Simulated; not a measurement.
# Ge2Cu2Eu, PBEsol +U with spin-orbit coupling: a self-consistent calculation at fixed positions

Program: an electronic-structure code (development build), plane waves with its own PAW datasets. The cell is a known structure type with other elements put in, at an estimated volume. It was generated, and needn't be a real material.

## Input

Lengths are in Å, energies in eV and positions fractional. Keys for the starting density, mixing and convergence are left out.

```yaml
crystal:
  lattice:
    - [0.0, 4.216499, 0.0]
    - [4.216499, 0.0, 0.0]
    - [2.10825, 2.10825, -5.140339]
  atoms:
    - { symbol: Ge, position: [0.386, 0.386, 0.228] }
    - { symbol: Ge, position: [0.614, 0.614, 0.772] }
    - { symbol: Cu, position: [0.75, 0.25, 0.5] }
    - { symbol: Cu, position: [0.25, 0.75, 0.5] }
    - { symbol: Eu, position: [0.0, 0.0, 0.0] }
kpoints:
  mp_grid: { grid: [5, 5, 4], shift: [0.0, 0.0, 0.0] }
magnetization:
  noncollinear: true
  spin_orbit: true
scf:
  occupations: { method: fermi_dirac }
hamiltonian:
  pseudopotentials: { kind: paw_fr }
  xc: pbesol
  hubbard:
    projectors: all-electron-ortho-atomic
    sites: [{ species: Eu, l: f, u_eff: 1.53 }]
basis:
  ecutwfc: 420
```

## Result

- Free energy: -30355.4875 eV per cell, -6071.0975 eV per atom (its zero depends on the PAW datasets)
- Energy extrapolated to zero smearing: -30355.4183 eV per cell
- Valence electrons: 83
- k-points at the start of the run: 33
- Spin: spinor wavefunctions, with every site's spin moment under 0.01 μB

Electrons near each atom are the smooth valence density's integral over a sphere (radii in Å: Ge 1.40, Cu 1.40, Eu 1.40). The spheres may overlap, only waves up to 11 Å⁻¹ are summed, and the values aren't ionic charges.

| Atom | Electrons |
|---|---|
| Ge 1 | 13.25 |
| Ge 2 | 13.25 |
| Cu 3 | 18.64 |
| Cu 4 | 18.64 |
| Eu 5 | 14.64 |

Eigenvalues of the Hubbard occupation matrices (spin and orbital together):

- Eu 5 4f: 0.03 0.03 0.04 0.04 0.06 0.06 0.10 0.10 0.99 0.99 0.99 0.99 1.00 1.00

Long-wave Fourier components of the smooth valence density, as its integral over the cell times exp(-iG·r), in electrons:

| h k l | d, Å | Re | Im |
|---|---|---|---|
| 0 0 1 | 5.140 | -17.5 | 0.00 |
| 0 1 0 | 3.901 | -4.96 | 0.00 |
| 0 1 1 | 3.901 | -4.96 | 0.00 |
| 1 0 1 | 3.901 | -4.96 | 0.00 |
| 1 0 0 | 3.901 | -4.96 | 0.00 |
| 1 1 1 | 2.982 | -0.32 | 0.00 |
| 1 -1 0 | 2.982 | -0.32 | 0.00 |
| 0 1 2 | 2.659 | 18.3 | 0.00 |
| 0 1 -1 | 2.659 | 18.3 | 0.00 |
| 1 0 2 | 2.659 | 18.3 | 0.00 |
| 1 0 -1 | 2.659 | 18.3 | 0.00 |
| 1 1 2 | 2.579 | 37.6 | 0.00 |
| 1 -1 1 | 2.579 | 37.6 | 0.00 |
| 1 1 0 | 2.579 | 37.6 | 0.00 |

A later search on this cell and these settings reached a state 1111 meV per atom lower, so the state above isn't the ground state.
